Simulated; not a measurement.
# Dy2Cl2O4H4, r2SCAN: a self-consistent calculation at fixed positions

Program: an electronic-structure code (development build), plane waves with its own PAW datasets. The cell is strained, with displaced atoms. It was generated, and needn't be a real material.

## Input

Lengths are in Å, energies in eV and positions fractional. Keys for the starting density, mixing and convergence are left out.

```yaml
crystal:
  lattice:
    - [6.413663, -0.122483, -0.029159]
    - [-0.072094, 3.619944, -0.004682]
    - [-2.14993, 0.032412, 6.274605]
  atoms:
    - { symbol: Dy, position: [0.29454, 0.249448, 0.125783] }
    - { symbol: Dy, position: [0.727516, 0.730649, 0.880757] }
    - { symbol: Cl, position: [0.232046, 0.764165, 0.43539] }
    - { symbol: Cl, position: [0.746981, 0.272303, 0.552945] }
    - { symbol: O, position: [0.091636, 0.764737, 0.891329] }
    - { symbol: O, position: [0.898162, 0.270579, 0.094552] }
    - { symbol: H, position: [0.131645, 0.750818, 0.779618] }
    - { symbol: H, position: [0.868694, 0.268585, 0.221915] }
    - { symbol: O, position: [0.551738, 0.700521, 0.151225] }
    - { symbol: O, position: [0.422749, 0.249219, 0.801078] }
    - { symbol: H, position: [0.671079, 0.741849, 0.317198] }
    - { symbol: H, position: [0.33107, 0.257365, 0.69273] }
kpoints:
  mp_grid: { grid: [3, 5, 3], shift: [0.0, 0.5, 0.0] }
magnetization:
  spin_polarized: false
scf:
  occupations: { method: gaussian, width: 0.0612 }
  lower_state_search: standard
hamiltonian:
  pseudopotentials: { kind: paw }
  xc: r2scan
total_charge: -1
basis:
  ecutwfc: 500
```

## Result

- Free energy: -25736.0737 eV per cell, -2144.6728 eV per atom (its zero depends on the PAW datasets)
- Energy extrapolated to zero smearing: -25736.0071 eV per cell
- Valence electrons: 83
- k-points at the start of the run: 23
- Spin: not polarised

Electrons near each atom are the smooth valence density's integral over a sphere (radii in Å: Dy 1.40, Cl 1.28, O 0.95, H 0.66). The spheres may overlap, only waves up to 11 Å⁻¹ are summed, and the values aren't ionic charges.

| Atom | Electrons |
|---|---|
| Dy 1 | 17.89 |
| Dy 2 | 17.93 |
| Cl 3 | 6.33 |
| Cl 4 | 6.32 |
| O 5 | 6.03 |
| O 6 | 5.98 |
| H 7 | 1.38 |
| H 8 | 1.18 |
| O 9 | 5.80 |
| O 10 | 6.10 |
| H 11 | 0.75 |
| H 12 | 1.78 |

Long-wave Fourier components of the smooth valence density, as its integral over the cell times exp(-iG·r), in electrons:

| h k l | d, Å | Re | Im |
|---|---|---|---|
| 0 0 1 | 6.265 | 27.9 | 0.33 |
| 1 0 0 | 6.055 | -7.47 | -0.08 |
| 1 0 -1 | 5.311 | 14.4 | -0.16 |
| 1 0 1 | 3.778 | -16.0 | 2.30 |
| 0 1 0 | 3.618 | -3.73 | -0.35 |
| 1 0 -2 | 3.252 | 20.0 | -0.85 |
| 2 0 -1 | 3.163 | -10.8 | 3.59 |
| 1 -1 0 | 3.159 | 17.9 | -6.15 |
| 0 1 -1 | 3.137 | 11.0 | 0.79 |
| 0 0 2 | 3.132 | 1.97 | -0.89 |
| 0 1 1 | 3.129 | -14.8 | 1.70 |
| 1 1 0 | 3.055 | -14.8 | -1.12 |
| 1 -1 -1 | 3.034 | 12.4 | -1.29 |
| 2 0 0 | 3.027 | -21.3 | 3.57 |

This state isn't known to be the ground state.
